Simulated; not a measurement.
# LuIn3C4Mo8, r2SCAN: a self-consistent calculation at fixed positions

Program: an electronic-structure code (development build), plane waves with its own PAW datasets. The cell is a stack of two films. It was generated, and needn't be a real material.

## Input

Lengths are in Å, energies in eV and positions fractional. Keys for the starting density, mixing and convergence are left out.

```yaml
crystal:
  lattice:
    - [4.625383, -0.062648, -0.033215]
    - [-0.065852, 4.866117, 0.073107]
    - [-0.080385, 0.168321, 11.208667]
  atoms:
    - { symbol: Lu, position: [0.242154, 0.841096, 0.268206] }
    - { symbol: In, position: [0.250318, 0.358722, 0.10254] }
    - { symbol: In, position: [0.751029, 0.841133, 0.09501] }
    - { symbol: In, position: [0.765114, 0.368848, 0.273855] }
    - { symbol: C, position: [0.825525, 0.10372, 0.892536] }
    - { symbol: C, position: [0.339867, 0.635742, 0.738557] }
    - { symbol: C, position: [0.856357, 0.616548, 0.450274] }
    - { symbol: C, position: [0.35531, 0.112835, 0.592166] }
    - { symbol: Mo, position: [0.120655, 0.262258, 0.749349] }
    - { symbol: Mo, position: [0.099788, 0.778004, 0.883481] }
    - { symbol: Mo, position: [0.598434, 0.437951, 0.881681] }
    - { symbol: Mo, position: [0.595678, 0.965212, 0.728921] }
    - { symbol: Mo, position: [0.621516, 0.457093, 0.590144] }
    - { symbol: Mo, position: [0.591842, 0.938838, 0.451303] }
    - { symbol: Mo, position: [0.10665, 0.290796, 0.451786] }
    - { symbol: Mo, position: [0.070726, 0.782821, 0.590784] }
kpoints:
  mp_grid: { grid: [4, 4, 2], shift: [0.0, 0.5, 0.5] }
magnetization:
  spin_polarized: false
scf:
  occupations: { method: fermi_dirac, width: 0.0384 }
  lower_state_search: "off"
hamiltonian:
  pseudopotentials: { kind: paw }
  xc: r2scan
basis:
  ecutwfc: 500
```

## Result

- Free energy: -72320.9007 eV per cell, -4520.0563 eV per atom (its zero depends on the PAW datasets)
- Energy extrapolated to zero smearing: -72320.8720 eV per cell
- Valence electrons: 192
- k-points at the start of the run: 16
- Spin: not polarised

Electrons near each atom are the smooth valence density's integral over a sphere (radii in Å: Lu 1.40, In 1.40, C 1.06, Mo 1.40). The spheres may overlap, only waves up to 11 Å⁻¹ are summed, and the values aren't ionic charges.

| Atom | Electrons |
|---|---|
| Lu 1 | 23.03 |
| In 2 | 11.50 |
| In 3 | 11.52 |
| In 4 | 11.68 |
| C 5 | 3.95 |
| C 6 | 4.20 |
| C 7 | 4.23 |
| C 8 | 4.30 |
| Mo 9 | 12.97 |
| Mo 10 | 12.80 |
| Mo 11 | 12.84 |
| Mo 12 | 13.23 |
| Mo 13 | 13.08 |
| Mo 14 | 13.02 |
| Mo 15 | 13.01 |
| Mo 16 | 13.15 |

Long-wave Fourier components of the smooth valence density, as its integral over the cell times exp(-iG·r), in electrons:

| h k l | d, Å | Re | Im |
|---|---|---|---|
| 0 0 1 | 11.204 | -18.6 | 7.37 |
| 0 0 2 | 5.602 | -15.0 | 1.70 |
| 0 1 0 | 4.863 | 4.83 | 10.8 |
| 1 0 0 | 4.624 | 2.07 | -9.96 |
| 0 1 1 | 4.510 | 3.13 | -2.60 |
| 0 1 -1 | 4.413 | -14.4 | 6.59 |
| 1 0 -1 | 4.295 | 9.29 | 4.89 |
| 1 0 1 | 4.254 | -7.52 | -3.26 |
| 0 0 3 | 3.735 | -13.2 | 9.97 |
| 0 1 2 | 3.728 | -7.29 | -2.60 |
| 0 1 -2 | 3.619 | -10.9 | -5.53 |
| 1 0 -2 | 3.590 | 2.56 | 11.8 |
| 1 0 2 | 3.542 | 1.18 | 20.5 |
| 1 -1 0 | 3.397 | -7.67 | -9.05 |

This state isn't known to be the ground state.
